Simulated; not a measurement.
# Sr2Au4O8, PBE: a self-consistent calculation at fixed positions

Program: an electronic-structure code (development build), plane waves with its own PAW datasets. The cell is a known structure type with other elements put in, then strained and with its atoms displaced. It was generated, and needn't be a real material.

## Input

Lengths are in Å, energies in eV and positions fractional. Keys for the starting density, mixing and convergence are left out.

```yaml
crystal:
  lattice:
    - [0.004235, 6.055732, 0.033889]
    - [6.158266, 0.004235, 0.015918]
    - [3.067899, 3.001558, -5.115562]
  atoms:
    - { symbol: Sr, position: [0.37642, 0.116071, 0.756118] }
    - { symbol: Sr, position: [0.591476, 0.833647, 0.313954] }
    - { symbol: Au, position: [0.486752, 0.50223, 0.997603] }
    - { symbol: Au, position: [0.024284, 0.488762, 0.540338] }
    - { symbol: Au, position: [0.984032, 0.499505, 0.986162] }
    - { symbol: Au, position: [0.018427, 0.010661, 0.496297] }
    - { symbol: O, position: [0.351669, 0.51012, 0.335981] }
    - { symbol: O, position: [0.962612, 0.297621, 0.89011] }
    - { symbol: O, position: [0.764963, 0.184757, 0.300328] }
    - { symbol: O, position: [0.66128, 0.834608, 0.884781] }
    - { symbol: O, position: [0.657985, 0.54683, 0.617158] }
    - { symbol: O, position: [0.0283, 0.674921, 0.182486] }
    - { symbol: O, position: [0.206941, 0.835938, 0.625989] }
    - { symbol: O, position: [0.337031, 0.09383, 0.169358] }
kpoints:
  mp_grid: { grid: [4, 4, 4], shift: [0.5, 0.5, 0.5] }
magnetization:
  spin_polarized: false
scf:
  occupations: { method: fermi_dirac }
  lower_state_search: "off"
hamiltonian:
  pseudopotentials: { kind: paw }
  xc: pbe
basis:
  ecutwfc: 420
```

## Result

- Free energy: -64213.6912 eV per cell, -4586.6922 eV per atom (its zero depends on the PAW datasets)
- Energy extrapolated to zero smearing: -64213.6841 eV per cell
- Valence electrons: 144
- k-points at the start of the run: 32
- Spin: not polarised

Electrons near each atom are the smooth valence density's integral over a sphere (radii in Å: Sr 1.40, Au 1.40, O 0.95). The spheres may overlap, only waves up to 11 Å⁻¹ are summed, and the values aren't ionic charges.

| Atom | Electrons |
|---|---|
| Sr 1 | 8.03 |
| Sr 2 | 8.33 |
| Au 3 | 18.03 |
| Au 4 | 18.54 |
| Au 5 | 18.88 |
| Au 6 | 18.24 |
| O 7 | 5.80 |
| O 8 | 6.02 |
| O 9 | 5.63 |
| O 10 | 5.61 |
| O 11 | 5.62 |
| O 12 | 5.58 |
| O 13 | 5.80 |
| O 14 | 5.60 |

Long-wave Fourier components of the smooth valence density, as the integral over the cell of the density times exp(-iG·r), in electrons:

| h k l | d, Å | Re | Im |
|---|---|---|---|
| 0 1 0 | 5.295 | -25.0 | 2.52 |
| 0 1 1 | 5.271 | -23.1 | -7.11 |
| 1 0 0 | 5.243 | 20.5 | -4.39 |
| 1 0 1 | 5.192 | -20.7 | 10.7 |
| 0 0 1 | 5.140 | -1.32 | 0.54 |
| 1 1 1 | 4.321 | -0.40 | -6.11 |
| 1 -1 0 | 4.315 | -4.24 | 2.06 |
| 1 1 0 | 3.326 | -7.25 | -7.29 |
| 1 -1 -1 | 3.312 | -8.94 | 0.59 |
| 1 -1 1 | 3.298 | 3.96 | -0.62 |
| 1 1 2 | 3.289 | 6.73 | -5.76 |
| 0 2 1 | 3.079 | -13.4 | 3.43 |
| 2 0 1 | 3.028 | 12.3 | 16.7 |
| 0 1 -1 | 3.001 | -20.9 | 0.55 |

This state isn't known to be the ground state.
